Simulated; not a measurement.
# TiS2NaO8, PBE: a self-consistent calculation at fixed positions

Program: an electronic-structure code (development build), plane waves with its own PAW datasets. The cell is a known structure type with other elements put in, at an estimated volume. It was generated, and needn't be a real material.

## Input

Lengths are in Å, energies in eV and positions fractional. Keys for the starting density, mixing and convergence are left out.

```yaml
crystal:
  lattice:
    - [4.05742549, 2.61051293, 0.0]
    - [4.05742549, -2.61051293, 0.0]
    - [0.23558368, 0.0, -7.21553899]
  atoms:
    - { symbol: Ti, position: [0.0, 0.0, 0.0], spin: 1.0 }
    - { symbol: S, position: [0.3619, 0.3619, 0.7784] }
    - { symbol: S, position: [0.6381, 0.6381, 0.2216] }
    - { symbol: Na, position: [0.0, 0.0, 0.5] }
    - { symbol: O, position: [0.2401, 0.2401, 0.9378] }
    - { symbol: O, position: [0.7599, 0.7599, 0.0622] }
    - { symbol: O, position: [0.2886, 0.2886, 0.5979] }
    - { symbol: O, position: [0.7114, 0.7114, 0.4021] }
    - { symbol: O, position: [0.7028, 0.236, 0.7974] }
    - { symbol: O, position: [0.764, 0.2972, 0.2026] }
    - { symbol: O, position: [0.2972, 0.764, 0.2026] }
    - { symbol: O, position: [0.236, 0.7028, 0.7974] }
kpoints:
  mp_grid: { grid: [4, 4, 3], shift: [0.0, 0.0, 0.5] }
magnetization:
  spin_polarized: true
scf:
  occupations: { method: fermi_dirac, width: 0.0622 }
hamiltonian:
  pseudopotentials: { kind: paw }
  xc: pbe
basis:
  ecutwfc: 420
```

## Result

- Free energy: -10331.3287 eV per cell, -860.9441 eV per atom (its zero depends on the PAW datasets)
- Energy extrapolated to zero smearing: -10331.3160 eV per cell
- Valence electrons: 81
- k-points at the start of the run: 17
- Spin: collinear
- Total spin moment of the cell: about 1.0 μB

Electrons near each atom are the smooth valence density's integral over a sphere (radii in Å: Ti 1.40, S 1.32, Na 1.40, O 0.95). The spheres may overlap, only waves up to 11 Å⁻¹ are summed, and the values aren't ionic charges. The spin moments are the program's own, from other spheres that don't overlap.

| Atom | Electrons | Spin moment, μB |
|---|---|---|
| Ti 1 | 11.45 | 0.69 |
| S 2 | 9.95 | 0.01 |
| S 3 | 9.95 | 0.01 |
| Na 4 | 8.20 | 0.00 |
| O 5 | 5.97 | 0.00 |
| O 6 | 5.97 | 0.00 |
| O 7 | 5.94 | 0.00 |
| O 8 | 5.94 | 0.00 |
| O 9 | 5.95 | 0.00 |
| O 10 | 5.95 | 0.00 |
| O 11 | 5.95 | 0.00 |
| O 12 | 5.95 | 0.00 |

Long-wave Fourier components of the smooth valence density, as its integral over the cell times exp(-iG·r), in electrons:

| h k l | d, Å | Re | Im |
|---|---|---|---|
| 0 0 1 | 7.215 | 12.0 | 0.00 |
| 0 1 0 | 4.390 | 7.81 | 0.00 |
| 1 0 0 | 4.390 | 7.81 | 0.00 |
| 1 1 0 | 4.055 | 14.6 | 0.00 |
| 0 1 1 | 3.780 | 16.9 | 0.00 |
| 1 0 1 | 3.780 | 16.9 | 0.00 |
| 0 1 -1 | 3.721 | -12.0 | 0.00 |
| 1 0 -1 | 3.721 | -12.0 | 0.00 |
| 0 0 2 | 3.608 | 3.70 | 0.00 |
| 1 1 1 | 3.586 | -10.5 | 0.00 |
| 1 1 -1 | 3.487 | 18.7 | 0.00 |
| 0 1 2 | 2.812 | 16.2 | 0.00 |
| 1 0 2 | 2.812 | 16.2 | 0.00 |
| 0 1 -2 | 2.764 | 17.2 | 0.00 |

This state isn't known to be the ground state.
